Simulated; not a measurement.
# LuCsS2, r2SCAN: a self-consistent calculation at fixed positions

Program: an electronic-structure code (development build), plane waves with its own PAW datasets. The cell is a known structure type with other elements put in, at an estimated volume. It was generated, and needn't be a real material.

## Input

Lengths are in Å, energies in eV and positions fractional. Keys for the starting density, mixing and convergence are left out.

```yaml
crystal:
  lattice:
    - [4.034603, 0.0, 0.0]
    - [-2.017302, 3.494075, 0.0]
    - [-2.017302, 1.164692, 7.448364]
  atoms:
    - { symbol: Lu, position: [0.5, 0.5, 0.5] }
    - { symbol: Cs, position: [0.0, 0.0, 0.0] }
    - { symbol: S, position: [0.23369, 0.76631, 0.70107] }
    - { symbol: S, position: [0.76631, 0.23369, 0.29893] }
kpoints:
  mp_grid: { grid: [5, 5, 3], shift: [0.0, 0.0, 0.0] }
magnetization:
  spin_polarized: false
scf:
  occupations: { method: tetrahedron }
  lower_state_search: "off"
hamiltonian:
  pseudopotentials: { kind: paw }
  xc: r2scan
basis:
  ecutwfc: 500
```

## Result

- Free energy: -22249.2182 eV per cell, -5562.3046 eV per atom (its zero depends on the PAW datasets)
- Valence electrons: 46
- k-points at the start of the run: 24
- Spin: not polarised

Electrons near each atom are the smooth valence density's integral over a sphere (radii in Å: Lu 1.40, Cs 1.40, S 1.32). The spheres may overlap, only waves up to 11 Å⁻¹ are summed, and the values aren't ionic charges.

| Atom | Electrons |
|---|---|
| Lu 1 | 22.72 |
| Cs 2 | 6.77 |
| S 3 | 5.43 |
| S 4 | 5.43 |

Long-wave Fourier components of the smooth valence density, as its integral over the cell times exp(-iG·r), in electrons:

| h k l | d, Å | Re | Im |
|---|---|---|---|
| 0 0 1 | 7.448 | -19.0 | 0.00 |
| 0 0 2 | 3.724 | 17.4 | 0.00 |
| 0 1 0 | 3.452 | -13.9 | 0.00 |
| 1 -1 -1 | 3.452 | -13.9 | 0.00 |
| 1 0 0 | 3.452 | -13.9 | 0.00 |
| 0 1 1 | 3.335 | 15.5 | 0.00 |
| 1 -1 0 | 3.335 | 15.5 | 0.00 |
| 1 0 -1 | 3.335 | 15.5 | 0.00 |
| 0 1 -1 | 2.962 | 24.8 | 0.00 |
| 1 0 1 | 2.962 | 24.8 | 0.00 |
| 1 -1 -2 | 2.962 | 24.8 | 0.00 |
| 0 1 2 | 2.753 | -11.6 | 0.00 |
| 1 0 -2 | 2.753 | -11.6 | 0.00 |
| 1 -1 1 | 2.753 | -11.6 | 0.00 |

This state isn't known to be the ground state.
